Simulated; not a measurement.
# NICa3, r2SCAN: a self-consistent calculation at fixed positions

Program: an electronic-structure code (development build), plane waves with its own PAW datasets. The cell is a known structure type with other elements put in, at an estimated volume. It was generated, and needn't be a real material.

## Input

Lengths are in Å, energies in eV and positions fractional. Keys for the starting density, mixing and convergence are left out.

```yaml
crystal:
  lattice:
    - [5.082469, 0.0, 0.0]
    - [0.0, 5.082469, 0.0]
    - [0.0, 0.0, 5.082469]
  atoms:
    - { symbol: "N", position: [0.5, 0.5, 0.5] }
    - { symbol: I, position: [0.0, 0.0, 0.0] }
    - { symbol: Ca, position: [0.0, 0.5, 0.5] }
    - { symbol: Ca, position: [0.5, 0.0, 0.5] }
    - { symbol: Ca, position: [0.5, 0.5, 0.0] }
kpoints:
  mp_grid: { grid: [4, 4, 4], shift: [0.5, 0.5, 0.5] }
magnetization:
  spin_polarized: false
scf:
  occupations: { method: fermi_dirac }
  lower_state_search: "off"
hamiltonian:
  pseudopotentials: { kind: paw }
  xc: r2scan
basis:
  ecutwfc: 500
```

## Result

- Free energy: -13381.6623 eV per cell, -2676.3325 eV per atom (its zero depends on the PAW datasets)
- Energy extrapolated to zero smearing: -13381.6216 eV per cell
- Valence electrons: 52
- k-points at the start of the run: 4
- Spin: not polarised

Electrons near each atom are the smooth valence density's integral over a sphere (radii in Å: N 1.02, I 1.40, Ca 1.40). The spheres may overlap, only waves up to 11 Å⁻¹ are summed, and the values aren't ionic charges.

| Atom | Electrons |
|---|---|
| N 1 | 4.69 |
| I 2 | 15.06 |
| Ca 3 | 8.45 |
| Ca 4 | 8.45 |
| Ca 5 | 8.45 |

Long-wave Fourier components of the smooth valence density, as its integral over the cell times exp(-iG·r), in electrons:

| h k l | d, Å | Re | Im |
|---|---|---|---|
| 0 0 1 | 5.082 | 1.45 | 0.00 |
| 0 1 0 | 5.082 | 1.45 | 0.00 |
| 1 0 0 | 5.082 | 1.45 | 0.00 |
| 0 1 1 | 3.594 | 9.26 | 0.00 |
| 0 1 -1 | 3.594 | 9.26 | 0.00 |
| 1 0 1 | 3.594 | 9.26 | 0.00 |
| 1 0 -1 | 3.594 | 9.26 | 0.00 |
| 1 1 0 | 3.594 | 9.26 | 0.00 |
| 1 -1 0 | 3.594 | 9.26 | 0.00 |
| 1 1 1 | 2.934 | 22.8 | 0.00 |
| 1 1 -1 | 2.934 | 22.8 | 0.00 |
| 1 -1 1 | 2.934 | 22.8 | 0.00 |
| 1 -1 -1 | 2.934 | 22.8 | 0.00 |
| 0 0 2 | 2.541 | 26.2 | 0.00 |

This state isn't known to be the ground state.
